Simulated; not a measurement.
# SrGe2Au2, PBE: a self-consistent calculation at fixed positions

Program: an electronic-structure code (development build), plane waves with its own PAW datasets. The cell is strained, with displaced atoms. It was generated, and needn't be a real material.

## Input

Lengths are in Å, energies in eV and positions fractional. Keys for the starting density, mixing and convergence are left out.

```yaml
crystal:
  lattice:
    - [0.011072, 4.485845, -0.001088]
    - [4.505385, 0.011072, -0.015993]
    - [2.27658, 2.249708, -5.195684]
  atoms:
    - { symbol: Sr, position: [0.005823, 0.995253, 0.002237] }
    - { symbol: Ge, position: [0.381903, 0.370911, 0.229286] }
    - { symbol: Ge, position: [0.630001, 0.628605, 0.748417] }
    - { symbol: Au, position: [0.757364, 0.256789, 0.496329] }
    - { symbol: Au, position: [0.24466, 0.766323, 0.495511] }
kpoints:
  mp_grid: { grid: [5, 5, 4], shift: [0.5, 0.0, 0.5] }
magnetization:
  spin_polarized: false
scf:
  occupations: { method: fermi_dirac }
  lower_state_search: "off"
hamiltonian:
  pseudopotentials: { kind: paw }
  xc: pbe
basis:
  ecutwfc: 420
```

## Result

- Free energy: -38435.1931 eV per cell, -7687.0386 eV per atom (its zero depends on the PAW datasets)
- Energy extrapolated to zero smearing: -38435.1628 eV per cell
- Valence electrons: 76
- k-points at the start of the run: 50
- Spin: not polarised

Electrons near each atom are the smooth valence density's integral over a sphere (radii in Å: Sr 1.40, Ge 1.40, Au 1.40). The spheres may overlap, only waves up to 11 Å⁻¹ are summed, and the values aren't ionic charges.

| Atom | Electrons |
|---|---|
| Sr 1 | 7.99 |
| Ge 2 | 13.08 |
| Ge 3 | 13.11 |
| Au 4 | 17.98 |
| Au 5 | 17.98 |

Long-wave Fourier components of the smooth valence density, as its integral over the cell times exp(-iG·r), in electrons:

| h k l | d, Å | Re | Im |
|---|---|---|---|
| 0 0 1 | 5.187 | -23.2 | -0.82 |
| 0 1 1 | 4.143 | -11.7 | -1.08 |
| 0 1 0 | 4.122 | -8.37 | 0.10 |
| 1 0 1 | 4.118 | -11.7 | -0.89 |
| 1 0 0 | 4.117 | -8.55 | 0.36 |
| 1 1 1 | 3.187 | 0.19 | 1.90 |
| 1 -1 0 | 3.171 | 0.33 | -2.74 |
| 0 1 2 | 2.753 | 15.5 | 1.53 |
| 1 0 2 | 2.739 | 16.3 | 0.94 |
| 1 0 -1 | 2.738 | 15.2 | -1.35 |
| 0 1 -1 | 2.734 | 15.7 | -0.60 |
| 1 1 2 | 2.722 | 27.9 | -0.47 |
| 1 -1 -1 | 2.711 | 26.8 | 0.48 |
| 1 1 0 | 2.709 | 24.9 | -1.70 |

This state isn't known to be the ground state.
